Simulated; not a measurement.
# Pt3Co3Rh4Zr4, PBE: a self-consistent calculation at fixed positions

Program: an electronic-structure code (development build), plane waves with its own PAW datasets. The cell is a stack of two films. It was generated, and needn't be a real material.

## Input

Lengths are in Å, energies in eV and positions fractional. Keys for the starting density, mixing and convergence are left out.

```yaml
crystal:
  lattice:
    - [2.963194, 0.008692, 0.010524]
    - [-0.008692, -3.015313, -0.016019]
    - [0.088949, 0.135389, 25.352879]
  atoms:
    - { symbol: Pt, position: [0.014553, 0.340698, 0.028347] }
    - { symbol: Pt, position: [0.01644, 0.311451, 0.149414] }
    - { symbol: Pt, position: [0.008665, 0.326457, 0.269634] }
    - { symbol: Co, position: [0.51811, 0.833799, 0.089285] }
    - { symbol: Co, position: [0.528181, 0.797249, 0.212018] }
    - { symbol: Co, position: [0.512094, 0.820773, 0.329565] }
    - { symbol: Rh, position: [0.883239, 0.445892, 0.414651] }
    - { symbol: Rh, position: [0.870489, 0.424, 0.571131] }
    - { symbol: Rh, position: [0.852001, 0.439094, 0.725283] }
    - { symbol: Rh, position: [0.857568, 0.434121, 0.881141] }
    - { symbol: Zr, position: [0.362557, 0.913394, 0.495074] }
    - { symbol: Zr, position: [0.370637, 0.917021, 0.64886] }
    - { symbol: Zr, position: [0.391783, 0.900569, 0.804847] }
    - { symbol: Zr, position: [0.352573, 0.924733, 0.958815] }
kpoints:
  mp_grid: { grid: [6, 6, 1], shift: [0.0, 0.5, 0.0] }
magnetization:
  spin_polarized: false
scf:
  occupations: { method: fermi_dirac }
  lower_state_search: "off"
hamiltonian:
  pseudopotentials: { kind: paw }
  xc: pbe
basis:
  ecutwfc: 420
```

## Result

- Free energy: -95297.0915 eV per cell, -6806.9351 eV per atom (its zero depends on the PAW datasets)
- Energy extrapolated to zero smearing: -95296.7015 eV per cell
- Valence electrons: 221
- k-points at the start of the run: 18
- Spin: not polarised

Electrons near each atom are the smooth valence density's integral over a sphere (radii in Å: Pt 1.40, Co 1.39, Rh 1.40, Zr 1.40). The spheres may overlap, only waves up to 11 Å⁻¹ are summed, and the values aren't ionic charges.

| Atom | Electrons |
|---|---|
| Pt 1 | 17.32 |
| Pt 2 | 17.09 |
| Pt 3 | 17.14 |
| Co 4 | 16.80 |
| Co 5 | 16.81 |
| Co 6 | 16.42 |
| Rh 7 | 16.04 |
| Rh 8 | 16.35 |
| Rh 9 | 16.32 |
| Rh 10 | 16.35 |
| Zr 11 | 10.13 |
| Zr 12 | 10.17 |
| Zr 13 | 10.17 |
| Zr 14 | 10.44 |

Long-wave Fourier components of the smooth valence density, as its integral over the cell times exp(-iG·r), in electrons:

| h k l | d, Å | Re | Im |
|---|---|---|---|
| 0 0 1 | 25.351 | 12.8 | -25.4 |
| 0 0 2 | 12.676 | -9.48 | -11.3 |
| 0 0 3 | 8.450 | 0.43 | 1.44 |
| 0 0 4 | 6.338 | 0.26 | -7.77 |
| 0 0 5 | 5.070 | -6.25 | -3.27 |
| 0 0 6 | 4.225 | -12.2 | -12.2 |
| 0 0 7 | 3.622 | 16.5 | -8.37 |
| 0 0 8 | 3.169 | -4.81 | 3.74 |
| 0 1 0 | 3.015 | -18.7 | 0.83 |
| 0 1 -1 | 2.998 | -2.82 | 4.84 |
| 0 1 1 | 2.990 | 15.5 | -11.2 |
| 1 0 0 | 2.963 | 7.19 | 16.5 |
| 1 0 1 | 2.946 | -3.98 | 2.72 |
| 1 0 -1 | 2.941 | 3.56 | -17.5 |

This state isn't known to be the ground state.
